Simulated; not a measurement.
# CuVO2, a composed functional: a self-consistent calculation at fixed positions

Program: an electronic-structure code (development build), plane waves with its own PAW datasets. The cell is a known structure type with other elements put in, at an estimated volume. It was generated, and needn't be a real material.

## Input

Lengths are in Å, energies in eV and positions fractional. Keys for the starting density, mixing and convergence are left out.

```yaml
crystal:
  lattice:
    - [0.7803495, -2.9713359, 0.0]
    - [0.0, 1.58813502, -2.62976201]
    - [5.2668285, 2.9713359, 0.0]
  atoms:
    - { symbol: Cu, position: [0.0, 0.0, 0.0], spin: 1.0 }
    - { symbol: V, position: [0.5, 0.5, 0.5], spin: -2.0 }
    - { symbol: O, position: [0.11111, 0.88889, 0.33333], spin: 0.0 }
    - { symbol: O, position: [0.88889, 0.11111, 0.66667], spin: 0.0 }
kpoints:
  mp_grid: { grid: [4, 4, 2], shift: [0, 0, 0] }
magnetization:
  spin_polarized: true
scf:
  occupations: { method: fermi_dirac }
hamiltonian:
  pseudopotentials: { kind: paw }
  xc: { exchange: pbe, correlation: pbe, exx: { coeff: 0.07 } }
basis:
  ecutwfc: 420
```

## Result

The hybrid ran on the mesh above. Its free energy and density were then corrected to a 7×7×3 mesh, by adding the change that a PBE run showed between the two meshes.

- Free energy: -10673.1557 eV per cell, -2668.2889 eV per atom (its zero depends on the PAW datasets)
- Valence electrons: 44
- k-points at the start of the run: 14
- Spin: collinear
- Total spin moment of the cell: about -2.0 μB

Electrons near each atom are the smooth valence density's integral over a sphere (radii in Å: Cu 1.40, V 1.40, O 0.95). The spheres may overlap, only waves up to 11 Å⁻¹ are summed, and the values aren't ionic charges. The spin moments are the program's own, from other spheres that don't overlap.

| Atom | Electrons | Spin moment, μB |
|---|---|---|
| Cu 1 | 18.62 | -0.01 |
| V 2 | 12.75 | -1.52 |
| O 3 | 5.76 | 0.00 |
| O 4 | 5.76 | 0.00 |

Long-wave Fourier components of the smooth valence density, as its integral over the cell times exp(-iG·r), in electrons:

| h k l | d, Å | Re | Im |
|---|---|---|---|
| 0 0 1 | 5.781 | 0.71 | 0.00 |
| 0 0 2 | 2.891 | 18.0 | 0.00 |
| 0 1 0 | 2.630 | 12.4 | 0.00 |
| 1 0 0 | 2.630 | 12.4 | 0.00 |
| 1 -1 -1 | 2.630 | 12.3 | 0.00 |
| 1 -1 0 | 2.543 | 22.1 | 0.00 |
| 0 1 1 | 2.543 | 22.0 | 0.00 |
| 1 0 -1 | 2.543 | 22.0 | 0.00 |
| 0 1 -1 | 2.268 | 12.4 | 0.00 |
| 1 0 1 | 2.268 | 12.4 | 0.00 |
| 1 -1 -2 | 2.268 | 12.5 | 0.00 |
| 1 0 -2 | 2.111 | -0.28 | 0.00 |
| 0 1 2 | 2.111 | -0.28 | 0.00 |
| 1 -1 1 | 2.111 | -0.30 | 0.00 |

This state isn't known to be the ground state.
